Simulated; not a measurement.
# O4Zn2Ga2, r2SCAN: a self-consistent calculation at fixed positions

Program: an electronic-structure code (development build), plane waves with its own PAW datasets. The cell is a known structure type with other elements put in, at an estimated volume. It was generated, and needn't be a real material.

## Input

Lengths are in Å, energies in eV and positions fractional. Keys for the starting density, mixing and convergence are left out.

```yaml
crystal:
  lattice:
    - [2.915916, 0.0, 0.0]
    - [-1.457958, 2.525261, 0.0]
    - [0.0, 0.0, 11.901125]
  atoms:
    - { symbol: O, position: [0.3333, 0.6667, 0.0804] }
    - { symbol: O, position: [0.6666, 0.3333, 0.5804] }
    - { symbol: O, position: [0.3333, 0.6667, 0.4196] }
    - { symbol: O, position: [0.6667, 0.3334, 0.9196] }
    - { symbol: Zn, position: [0.3333, 0.6667, 0.25] }
    - { symbol: Zn, position: [0.6666, 0.3333, 0.75] }
    - { symbol: Ga, position: [0.0, 0.0, 0.0] }
    - { symbol: Ga, position: [0.0, 0.0, 0.5] }
kpoints:
  mp_grid: { grid: [7, 7, 2], shift: [0.0, 0.0, 0.0] }
magnetization:
  spin_polarized: false
scf:
  occupations: { method: fermi_dirac, width: 0.1176 }
  lower_state_search: "off"
hamiltonian:
  pseudopotentials: { kind: paw }
  xc: r2scan
basis:
  ecutwfc: 500
```

## Result

- Free energy: -16507.1523 eV per cell, -2063.3940 eV per atom (its zero depends on the PAW datasets)
- Energy extrapolated to zero smearing: -16507.0897 eV per cell
- Valence electrons: 74
- k-points at the start of the run: 50
- Spin: not polarised

Electrons near each atom are the smooth valence density's integral over a sphere (radii in Å: O 0.95, Zn 1.40, Ga 1.40). The spheres may overlap, only waves up to 11 Å⁻¹ are summed, and the values aren't ionic charges.

| Atom | Electrons |
|---|---|
| O 1 | 5.83 |
| O 2 | 5.83 |
| O 3 | 5.83 |
| O 4 | 5.83 |
| Zn 5 | 11.25 |
| Zn 6 | 11.25 |
| Ga 7 | 13.38 |
| Ga 8 | 13.38 |

Long-wave Fourier components of the smooth valence density, as its integral over the cell times exp(-iG·r), in electrons:

| h k l | d, Å | Re | Im |
|---|---|---|---|
| 0 0 2 | 5.951 | 13.6 | 0.00 |
| 0 0 4 | 2.975 | 26.9 | 0.00 |
| 0 1 0 | 2.525 | 0.83 | 0.00 |
| 1 0 0 | 2.525 | 0.82 | 0.00 |
| 1 -1 0 | 2.525 | 0.82 | 0.00 |
| 0 1 1 | 2.470 | 19.5 | 0.00 |
| 0 1 -1 | 2.470 | -19.5 | 0.00 |
| 1 0 1 | 2.470 | -19.5 | 0.00 |
| 1 0 -1 | 2.470 | 19.5 | 0.01 |
| 1 -1 1 | 2.470 | 19.5 | 0.01 |
| 1 -1 -1 | 2.470 | -19.5 | -0.01 |
| 0 1 2 | 2.325 | 18.9 | 0.00 |
| 0 1 -2 | 2.325 | 18.9 | 0.00 |
| 1 0 2 | 2.325 | 18.9 | 0.00 |

This state isn't known to be the ground state.
